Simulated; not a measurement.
# Se8Cu4Eu4, a composed functional: a self-consistent calculation at fixed positions

Program: an electronic-structure code (development build), plane waves with its own PAW datasets. The cell is a known structure type with other elements put in, at an estimated volume. It was generated, and needn't be a real material.

## Input

Lengths are in Å, energies in eV and positions fractional. Keys for the starting density, mixing and convergence are left out.

```yaml
crystal:
  lattice:
    - [6.67148484, 0.0, 0.0]
    - [0.0, 7.389129, 0.0]
    - [-0.87678616, 0.0, 7.02424149]
  atoms:
    - { symbol: Se, position: [0.0984, 0.38962, 0.2814] }
    - { symbol: Se, position: [0.9016, 0.88962, 0.2186] }
    - { symbol: Se, position: [0.9016, 0.61038, 0.7186] }
    - { symbol: Se, position: [0.0984, 0.11038, 0.7814] }
    - { symbol: Cu, position: [0.0755, 0.6604, 0.0504] }
    - { symbol: Cu, position: [0.9245, 0.1604, 0.4496] }
    - { symbol: Cu, position: [0.9245, 0.3396, 0.9496] }
    - { symbol: Cu, position: [0.0755, 0.8396, 0.5504] }
    - { symbol: Eu, position: [0.30583, 0.04681, 0.19861] }
    - { symbol: Eu, position: [0.69417, 0.54681, 0.30139] }
    - { symbol: Eu, position: [0.69417, 0.95319, 0.80139] }
    - { symbol: Eu, position: [0.30583, 0.45319, 0.69861] }
    - { symbol: Se, position: [0.5768, 0.27476, 0.9992] }
    - { symbol: Se, position: [0.4232, 0.77476, 0.5008] }
    - { symbol: Se, position: [0.4232, 0.72524, 0.0008] }
    - { symbol: Se, position: [0.5768, 0.22524, 0.4992] }
kpoints:
  mp_grid: { grid: [3, 3, 3], shift: [0.5, 0.5, 0.0] }
magnetization:
  spin_polarized: false
scf:
  occupations: { method: fermi_dirac }
  lower_state_search: standard
hamiltonian:
  pseudopotentials: { kind: paw }
  xc: { exchange: r2scan, correlation: pbe }
basis:
  ecutwfc: 500
```

## Result

- Free energy: -105454.3549 eV per cell, -6590.8972 eV per atom (its zero depends on the PAW datasets)
- Energy extrapolated to zero smearing: -105454.3059 eV per cell
- Valence electrons: 272
- k-points at the start of the run: 10
- Spin: not polarised

Electrons near each atom are the smooth valence density's integral over a sphere (radii in Å: Se 1.40, Cu 1.40, Eu 1.40). The spheres may overlap, only waves up to 11 Å⁻¹ are summed, and the values aren't ionic charges.

| Atom | Electrons |
|---|---|
| Se 1 | 15.23 |
| Se 2 | 15.23 |
| Se 3 | 15.23 |
| Se 4 | 15.23 |
| Cu 5 | 18.57 |
| Cu 6 | 18.57 |
| Cu 7 | 18.57 |
| Cu 8 | 18.57 |
| Eu 9 | 14.59 |
| Eu 10 | 14.59 |
| Eu 11 | 14.59 |
| Eu 12 | 14.59 |
| Se 13 | 15.22 |
| Se 14 | 15.22 |
| Se 15 | 15.22 |
| Se 16 | 15.22 |

Long-wave Fourier components of the smooth valence density, as its integral over the cell times exp(-iG·r), in electrons:

| h k l | d, Å | Re | Im |
|---|---|---|---|
| 1 0 0 | 6.620 | 39.1 | 0.00 |
| 0 1 1 | 5.091 | -18.8 | 0.00 |
| 0 1 -1 | 5.091 | -18.8 | 0.00 |
| 1 1 0 | 4.931 | 16.9 | 0.00 |
| 1 -1 0 | 4.931 | -16.9 | 0.00 |
| 1 1 -1 | 4.223 | -7.41 | 0.00 |
| 1 -1 -1 | 4.223 | -7.41 | 0.00 |
| 1 1 1 | 3.871 | -33.1 | 0.00 |
| 1 -1 1 | 3.871 | -33.1 | 0.00 |
| 0 2 0 | 3.695 | -28.0 | 0.00 |
| 0 0 2 | 3.512 | 19.2 | 0.00 |
| 2 0 0 | 3.310 | 45.6 | 0.00 |
| 1 0 -2 | 3.275 | 8.29 | 0.00 |
| 0 2 1 | 3.270 | 5.81 | 0.00 |

This state isn't known to be the ground state.
